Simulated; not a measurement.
# Nb2O4Na2, LDA: a self-consistent calculation at fixed positions

Program: an electronic-structure code (development build), plane waves with its own PAW datasets. The cell matches entry 1542166 of the Crystallography Open Database, at 0.992 times its volume per atom.

## Input

Lengths are in Å, energies in eV and positions fractional. Keys for the starting density, mixing and convergence are left out.

```yaml
crystal:
  lattice:
    - [2.947468, 0.0, 0.0]
    - [-1.473734, 2.552587, 0.0]
    - [0.0, 0.0, 11.617315]
  atoms:
    - { symbol: Nb, position: [0.6667, 0.3333, 0.25], spin: 1, spin_axis: [-0.11433, -0.31328, 0.94275] }
    - { symbol: Nb, position: [0.3334, 0.6667, 0.75], spin: 1, spin_axis: [-0.10299, 0.97084, 0.21647] }
    - { symbol: O, position: [0.3333, 0.6667, 0.1418] }
    - { symbol: O, position: [0.6666, 0.3333, 0.6418] }
    - { symbol: O, position: [0.3333, 0.6667, 0.3582] }
    - { symbol: O, position: [0.6667, 0.3334, 0.8582] }
    - { symbol: Na, position: [0.0, 0.0, 0.0] }
    - { symbol: Na, position: [0.0, 0.0, 0.5] }
kpoints:
  mp_grid: { grid: [7, 7, 2], shift: [0.0, 0.0, 0.5] }
magnetization:
  noncollinear: true
  spin_orbit: false
scf:
  occupations: { method: fermi_dirac }
hamiltonian:
  pseudopotentials: { kind: paw }
  xc: lda
basis:
  ecutwfc: 420
```

## Result

- Free energy: -14048.3576 eV per cell, -1756.0447 eV per atom (its zero depends on the PAW datasets)
- Energy extrapolated to zero smearing: -14048.3575 eV per cell
- Valence electrons: 68
- k-points at the start of the run: 49
- Spin: spinor wavefunctions, with every site's spin moment under 0.01 μB

Electrons near each atom are the smooth valence density's integral over a sphere (radii in Å: Nb 1.40, O 0.95, Na 1.40). The spheres may overlap, only waves up to 11 Å⁻¹ are summed, and the values aren't ionic charges.

| Atom | Electrons |
|---|---|
| Nb 1 | 11.90 |
| Nb 2 | 11.90 |
| O 3 | 5.74 |
| O 4 | 5.74 |
| O 5 | 5.74 |
| O 6 | 5.74 |
| Na 7 | 8.55 |
| Na 8 | 8.55 |

Long-wave Fourier components of the smooth valence density, as its integral over the cell times exp(-iG·r), in electrons:

| h k l | d, Å | Re | Im |
|---|---|---|---|
| 0 0 2 | 5.809 | -9.85 | 0.00 |
| 0 0 4 | 2.904 | 10.3 | 0.00 |
| 0 1 0 | 2.553 | -0.94 | 0.00 |
| 1 0 0 | 2.553 | -0.95 | 0.00 |
| 1 -1 0 | 2.553 | -0.95 | 0.00 |
| 0 1 1 | 2.493 | 1.13 | 0.00 |
| 0 1 -1 | 2.493 | -1.14 | 0.00 |
| 1 0 1 | 2.493 | -1.13 | 0.00 |
| 1 0 -1 | 2.493 | 1.14 | 0.01 |
| 1 -1 1 | 2.493 | 1.13 | 0.01 |
| 1 -1 -1 | 2.493 | -1.13 | -0.01 |
| 0 1 2 | 2.337 | 18.1 | 0.00 |
| 0 1 -2 | 2.337 | 18.1 | 0.00 |
| 1 0 2 | 2.337 | 18.1 | 0.00 |

This state isn't known to be the ground state.
